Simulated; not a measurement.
# Li2HgCd, r2SCAN: a self-consistent calculation at fixed positions

Program: an electronic-structure code (development build), plane waves with its own PAW datasets. The cell is a known structure type with other elements put in, then strained and with its atoms displaced. It was generated, and needn't be a real material.

## Input

Lengths are in Å, energies in eV and positions fractional. Keys for the starting density, mixing and convergence are left out.

```yaml
crystal:
  lattice:
    - [0.009369, 3.234084, 3.261268]
    - [3.159008, -0.000629, 3.271266]
    - [3.211821, 3.296895, -0.053442]
  atoms:
    - { symbol: Li, position: [0.226307, 0.265062, 0.252686] }
    - { symbol: Hg, position: [0.986871, 0.012107, 0.003699] }
    - { symbol: Cd, position: [0.735917, 0.797624, 0.718374] }
    - { symbol: Li, position: [0.491661, 0.490663, 0.523224] }
kpoints:
  mp_grid: { grid: [5, 5, 5], shift: [0.5, 0.5, 0.5] }
magnetization:
  spin_polarized: false
scf:
  occupations: { method: fermi_dirac }
  lower_state_search: "off"
hamiltonian:
  pseudopotentials: { kind: paw }
  xc: r2scan
basis:
  ecutwfc: 500
```

## Result

- Free energy: -22507.3960 eV per cell, -5626.8490 eV per atom (its zero depends on the PAW datasets)
- Energy extrapolated to zero smearing: -22507.3749 eV per cell
- Valence electrons: 46
- k-points at the start of the run: 63
- Spin: not polarised

Electrons near each atom are the smooth valence density's integral over a sphere (radii in Å: Li 1.40, Hg 1.40, Cd 1.40). The spheres may overlap, only waves up to 11 Å⁻¹ are summed, and the values aren't ionic charges.

| Atom | Electrons |
|---|---|
| Li 1 | 2.72 |
| Hg 2 | 18.74 |
| Cd 3 | 18.89 |
| Li 4 | 2.70 |

Long-wave Fourier components of the smooth valence density, as its integral over the cell times exp(-iG·r), in electrons:

| h k l | d, Å | Re | Im |
|---|---|---|---|
| 0 0 1 | 3.812 | 9.61 | 13.0 |
| 1 1 1 | 3.731 | 12.3 | -13.4 |
| 0 1 0 | 3.729 | 16.8 | 11.3 |
| 1 0 0 | 3.716 | 11.4 | 14.2 |
| 1 1 0 | 3.292 | -0.54 | 3.20 |
| 1 0 1 | 3.265 | -0.29 | -3.67 |
| 0 1 1 | 3.180 | -0.88 | 0.16 |
| 0 1 -1 | 2.341 | 22.4 | -5.54 |
| 1 0 -1 | 2.303 | 23.2 | 0.38 |
| 1 1 2 | 2.300 | 23.1 | 1.37 |
| 2 1 1 | 2.296 | 23.2 | 1.76 |
| 1 2 1 | 2.272 | 22.5 | -4.17 |
| 1 -1 0 | 2.257 | 21.9 | 5.81 |
| 1 1 -1 | 1.999 | 10.0 | 6.81 |

This state isn't known to be the ground state.
